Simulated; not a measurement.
# F6CoRb2, PBE: a self-consistent calculation at fixed positions

Program: an electronic-structure code (development build), plane waves with its own PAW datasets. The cell is a known structure type with other elements put in, at an estimated volume. It was generated, and needn't be a real material.

## Input

Lengths are in Å, energies in eV and positions fractional. Keys for the starting density, mixing and convergence are left out.

```yaml
crystal:
  lattice:
    - [0.0, 4.21358892, 4.21358892]
    - [4.21358892, 0.0, 4.21358892]
    - [4.21358892, 4.21358892, 0.0]
  atoms:
    - { symbol: F, position: [0.798, 0.202, 0.202] }
    - { symbol: F, position: [0.202, 0.798, 0.202] }
    - { symbol: F, position: [0.202, 0.798, 0.798] }
    - { symbol: F, position: [0.798, 0.202, 0.798] }
    - { symbol: F, position: [0.202, 0.202, 0.798] }
    - { symbol: F, position: [0.798, 0.798, 0.202] }
    - { symbol: Co, position: [0.0, 0.0, 0.0], spin: 3.0 }
    - { symbol: Rb, position: [0.25, 0.25, 0.25] }
    - { symbol: Rb, position: [0.75, 0.75, 0.75] }
kpoints:
  mp_grid: { grid: [4, 4, 4], shift: [0.0, 0.0, 0.0] }
magnetization:
  spin_polarized: true
scf:
  occupations: { method: fermi_dirac, width: 0.0199 }
hamiltonian:
  pseudopotentials: { kind: paw }
  xc: pbe
basis:
  ecutwfc: 420
```

## Result

- Free energy: -16514.2604 eV per cell, -1834.9178 eV per atom (its zero depends on the PAW datasets)
- Energy extrapolated to zero smearing: -16514.2600 eV per cell
- Valence electrons: 77
- k-points at the start of the run: 36 (the crystal's symmetry wasn't imposed)
- Spin: collinear
- Total spin moment of the cell: about 1.0 μB

Electrons near each atom are the smooth valence density's integral over a sphere (radii in Å: F 0.96, Co 1.39, Rb 1.40). The spheres may overlap, only waves up to 11 Å⁻¹ are summed, and the values aren't ionic charges. The spin moments are the program's own, from other spheres that don't overlap.

| Atom | Electrons | Spin moment, μB |
|---|---|---|
| F 1 | 6.77 | 0.03 |
| F 2 | 6.77 | 0.03 |
| F 3 | 6.77 | 0.03 |
| F 4 | 6.77 | 0.03 |
| F 5 | 6.77 | 0.03 |
| F 6 | 6.77 | 0.03 |
| Co 7 | 20.68 | 0.73 |
| Rb 8 | 7.47 | 0.00 |
| Rb 9 | 7.47 | 0.00 |

Long-wave Fourier components of the smooth valence density, as its integral over the cell times exp(-iG·r), in electrons:

| h k l | d, Å | Re | Im |
|---|---|---|---|
| 0 0 1 | 4.865 | 26.1 | 0.00 |
| 0 1 0 | 4.865 | 26.1 | 0.00 |
| 1 0 0 | 4.865 | 26.1 | 0.00 |
| 1 1 1 | 4.865 | 26.1 | 0.00 |
| 0 1 1 | 4.214 | 17.0 | 0.00 |
| 1 0 1 | 4.214 | 17.0 | 0.00 |
| 1 1 0 | 4.214 | 17.0 | 0.00 |
| 0 1 -1 | 2.979 | 13.4 | 0.00 |
| 1 0 -1 | 2.979 | 13.4 | 0.00 |
| 1 1 2 | 2.979 | 13.4 | 0.00 |
| 1 2 1 | 2.979 | 13.4 | 0.00 |
| 1 -1 0 | 2.979 | 13.4 | 0.00 |
| 2 1 1 | 2.979 | 13.4 | 0.00 |
| 0 1 2 | 2.541 | 9.25 | 0.00 |

This state isn't known to be the ground state.
